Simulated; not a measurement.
# Nb2Te8, a composed functional: a self-consistent calculation at fixed positions

Program: an electronic-structure code (development build), plane waves with its own PAW datasets. The cell is disordered. It was generated, and needn't be a real material.

## Input

Lengths are in Å, energies in eV and positions fractional. Keys for the starting density, mixing and convergence are left out.

```yaml
crystal:
  lattice:
    - [6.470327, -0.363679, 0.599446]
    - [-0.96089, 7.192169, -0.290899]
    - [-0.041879, -0.082557, 6.859053]
  atoms:
    - { symbol: Nb, position: [0.581316, 0.002267, 0.967243] }
    - { symbol: Nb, position: [0.091092, 0.268072, 0.973388] }
    - { symbol: Te, position: [0.832421, 0.832036, 0.273268] }
    - { symbol: Te, position: [0.54605, 0.579544, 0.585289] }
    - { symbol: Te, position: [0.150176, 0.709199, 0.96296] }
    - { symbol: Te, position: [0.653372, 0.424849, 0.153366] }
    - { symbol: Te, position: [0.089075, 0.488406, 0.455186] }
    - { symbol: Te, position: [0.689252, 0.189631, 0.542759] }
    - { symbol: Te, position: [0.275559, 0.118032, 0.343121] }
    - { symbol: Te, position: [0.974776, 0.921988, 0.671817] }
kpoints:
  mp_grid: { grid: [3, 3, 3], shift: [0.0, 0.5, 0.5] }
magnetization:
  spin_polarized: false
scf:
  occupations: { method: fermi_dirac, width: 0.1109 }
  lower_state_search: "off"
hamiltonian:
  pseudopotentials: { kind: paw }
  xc: { exchange: r2scan, correlation: pbe }
basis:
  ecutwfc: 500
```

## Result

- Free energy: -65073.7638 eV per cell, -6507.3764 eV per atom (its zero depends on the PAW datasets)
- Energy extrapolated to zero smearing: -65073.5608 eV per cell
- Valence electrons: 154
- k-points at the start of the run: 14
- Spin: not polarised

Electrons near each atom are the smooth valence density's integral over a sphere (radii in Å: Nb 1.40, Te 1.40). The spheres may overlap, only waves up to 11 Å⁻¹ are summed, and the values aren't ionic charges.

| Atom | Electrons |
|---|---|
| Nb 1 | 10.78 |
| Nb 2 | 10.78 |
| Te 3 | 13.99 |
| Te 4 | 13.95 |
| Te 5 | 13.99 |
| Te 6 | 13.98 |
| Te 7 | 13.92 |
| Te 8 | 13.97 |
| Te 9 | 13.99 |
| Te 10 | 14.02 |

Long-wave Fourier components of the smooth valence density, as its integral over the cell times exp(-iG·r), in electrons:

| h k l | d, Å | Re | Im |
|---|---|---|---|
| 0 1 0 | 7.124 | 2.30 | -1.98 |
| 0 0 1 | 6.830 | -12.1 | -10.5 |
| 1 0 0 | 6.369 | 11.5 | 9.64 |
| 1 -1 0 | 5.263 | 6.85 | -8.63 |
| 0 1 -1 | 5.020 | 12.6 | 0.97 |
| 1 0 1 | 4.852 | 4.46 | -4.73 |
| 0 1 1 | 4.845 | -2.96 | 11.5 |
| 1 0 -1 | 4.486 | -0.67 | -11.0 |
| 1 -1 1 | 4.365 | -29.2 | -7.04 |
| 1 1 0 | 4.360 | 5.31 | 16.7 |
| 1 -1 -1 | 3.997 | 1.37 | 5.94 |
| 1 1 1 | 3.730 | -7.90 | 17.5 |
| 1 1 -1 | 3.623 | 1.86 | -23.4 |
| 0 2 0 | 3.562 | 7.20 | -2.58 |

This state isn't known to be the ground state.
